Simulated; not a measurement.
# C2OH4, a composed functional: a self-consistent calculation at fixed positions

Program: an electronic-structure code (development build), plane waves with its own PAW datasets. The system is an isolated atom, molecule or cluster in a periodic box.

## Input

Lengths are in Å, energies in eV and positions fractional. Keys for the starting density, mixing and convergence are left out.

```yaml
crystal:
  lattice:
    - [11.711453, 0.0, 0.0]
    - [0.0, 13.037806, 0.0]
    - [0.0, 0.0, 12.999576]
  atoms:
    - { symbol: C, position: [0.499874606, 0.528650477, 0.458767458] }
    - { symbol: C, position: [0.511770597, 0.441151827, 0.473409891] }
    - { symbol: O, position: [0.542605171, 0.606559432, 0.530852905] }
    - { symbol: H, position: [0.437998746, 0.566377883, 0.39459764] }
    - { symbol: H, position: [0.475815402, 0.393440568, 0.413466579] }
    - { symbol: H, position: [0.562001254, 0.399722038, 0.52976128] }
    - { symbol: H, position: [0.520941568, 0.586394586, 0.60540236] }
kpoints:
  mp_grid: { grid: [1, 1, 1], shift: [0.0, 0.0, 0.0] }
magnetization:
  spin_polarized: false
scf:
  occupations: { method: fermi_dirac }
  lower_state_search: "off"
hamiltonian:
  pseudopotentials: { kind: paw }
  xc: { exchange: rpw86, correlation: none }
basis:
  ecutwfc: 420
```

## Result

- Free energy: -1123.2671 eV per cell, -160.4667 eV per atom (its zero depends on the PAW datasets)
- Energy extrapolated to zero smearing: -1123.2671 eV per cell
- Valence electrons: 18
- k-points at the start of the run: 1
- Spin: not polarised

Electrons near each atom are the smooth valence density's integral over a sphere (radii in Å: C 1.06, O 0.95, H 0.66). The spheres may overlap, only waves up to 11 Å⁻¹ are summed, and the values aren't ionic charges.

| Atom | Electrons |
|---|---|
| C 1 | 4.87 |
| C 2 | 4.99 |
| O 3 | 5.81 |
| H 4 | 0.75 |
| H 5 | 0.88 |
| H 6 | 0.87 |
| H 7 | 0.89 |

Long-wave Fourier components of the smooth valence density, as its integral over the cell times exp(-iG·r), in electrons:

| h k l | d, Å | Re | Im |
|---|---|---|---|
| 0 1 0 | 13.038 | -15.3 | 2.77 |
| 0 0 1 | 13.000 | -16.7 | -0.87 |
| 1 0 0 | 11.711 | -17.0 | 1.89 |
| 0 1 1 | 9.206 | 13.2 | -1.60 |
| 0 1 -1 | 9.206 | 15.2 | -3.57 |
| 1 1 0 | 8.713 | 13.7 | -4.04 |
| 1 -1 0 | 8.713 | 15.2 | 1.12 |
| 1 0 1 | 8.701 | 15.2 | -1.04 |
| 1 0 -1 | 8.701 | 16.5 | -2.71 |
| 1 1 1 | 7.237 | -11.3 | 2.67 |
| 1 1 -1 | 7.237 | -14.3 | 5.06 |
| 1 -1 1 | 7.237 | -14.6 | -1.66 |
| 1 -1 -1 | 7.237 | -13.7 | -0.26 |
| 0 2 0 | 6.519 | 8.61 | -4.02 |

This state isn't known to be the ground state.
